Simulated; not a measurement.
# Ca4Si6Ag2, LDA with spin-orbit coupling: a self-consistent calculation at fixed positions

Program: an electronic-structure code (development build), plane waves with its own PAW datasets. The cell matches entry 1509769 of the Crystallography Open Database, at 1.024 times its volume per atom.

## Input

Lengths are in Å, energies in eV and positions fractional. Keys for the starting density, mixing and convergence are left out.

```yaml
crystal:
  lattice:
    - [-4.19114, 7.253721, 0.0]
    - [4.19114, 0.0, 4.357979]
    - [4.19114, 7.253721, 0.0]
  atoms:
    - { symbol: Ca, position: [0.24885, 0.4977, 0.75115] }
    - { symbol: Ca, position: [0.75115, 0.5023, 0.24885] }
    - { symbol: Ca, position: [0.25, 0.5, 0.25] }
    - { symbol: Ca, position: [0.75, 0.5, 0.75] }
    - { symbol: Si, position: [0.83667, 0.0, 0.32473] }
    - { symbol: Si, position: [0.16333, 0.0, 0.67527] }
    - { symbol: Si, position: [0.67527, 0.0, 0.16333] }
    - { symbol: Si, position: [0.32473, 0.0, 0.83667] }
    - { symbol: Si, position: [0.1618, 0.0, 0.1618] }
    - { symbol: Si, position: [0.8382, 0.0, 0.8382] }
    - { symbol: Ag, position: [0.66668, 0.0, 0.66668] }
    - { symbol: Ag, position: [0.33332, 0.0, 0.33332] }
kpoints:
  mp_grid: { grid: [3, 4, 3], shift: [0.5, 0.5, 0.5] }
magnetization:
  noncollinear: true
  spin_orbit: true
scf:
  occupations: { method: fermi_dirac, width: 0.0616 }
hamiltonian:
  pseudopotentials: { kind: paw_fr }
  xc: lda
basis:
  ecutwfc: 420
```

## Result

- Free energy: -25669.4205 eV per cell, -2139.1184 eV per atom (its zero depends on the PAW datasets)
- Energy extrapolated to zero smearing: -25669.4050 eV per cell
- Valence electrons: 102
- k-points at the start of the run: 12
- Spin: spinor wavefunctions, with every site's spin moment under 0.01 μB

Electrons near each atom are the smooth valence density's integral over a sphere (radii in Å: Ca 1.40, Si 1.40, Ag 1.40). The spheres may overlap, only waves up to 11 Å⁻¹ are summed, and the values aren't ionic charges.

| Atom | Electrons |
|---|---|
| Ca 1 | 8.44 |
| Ca 2 | 8.44 |
| Ca 3 | 8.40 |
| Ca 4 | 8.40 |
| Si 5 | 3.44 |
| Si 6 | 3.44 |
| Si 7 | 3.44 |
| Si 8 | 3.44 |
| Si 9 | 3.43 |
| Si 10 | 3.43 |
| Ag 11 | 18.28 |
| Ag 12 | 18.28 |

Long-wave Fourier components of the smooth valence density, as its integral over the cell times exp(-iG·r), in electrons:

| h k l | d, Å | Re | Im |
|---|---|---|---|
| 1 0 1 | 7.254 | -13.6 | 0.00 |
| 0 0 1 | 5.577 | -13.3 | 0.00 |
| 0 1 1 | 5.577 | -13.3 | 0.00 |
| 1 0 0 | 5.577 | -13.3 | 0.00 |
| 1 -1 0 | 5.577 | -13.3 | 0.00 |
| 0 1 0 | 4.358 | 15.3 | 0.00 |
| 1 -1 -1 | 4.191 | 26.2 | 0.00 |
| 1 0 2 | 3.775 | 25.5 | 0.00 |
| 1 1 2 | 3.775 | 25.5 | 0.00 |
| 2 -1 1 | 3.775 | 25.5 | 0.00 |
| 2 0 1 | 3.775 | 25.5 | 0.00 |
| 1 -1 1 | 3.736 | -12.3 | 0.00 |
| 1 1 1 | 3.736 | -12.3 | 0.00 |
| 0 1 2 | 3.629 | 6.37 | 0.00 |

This state isn't known to be the ground state.
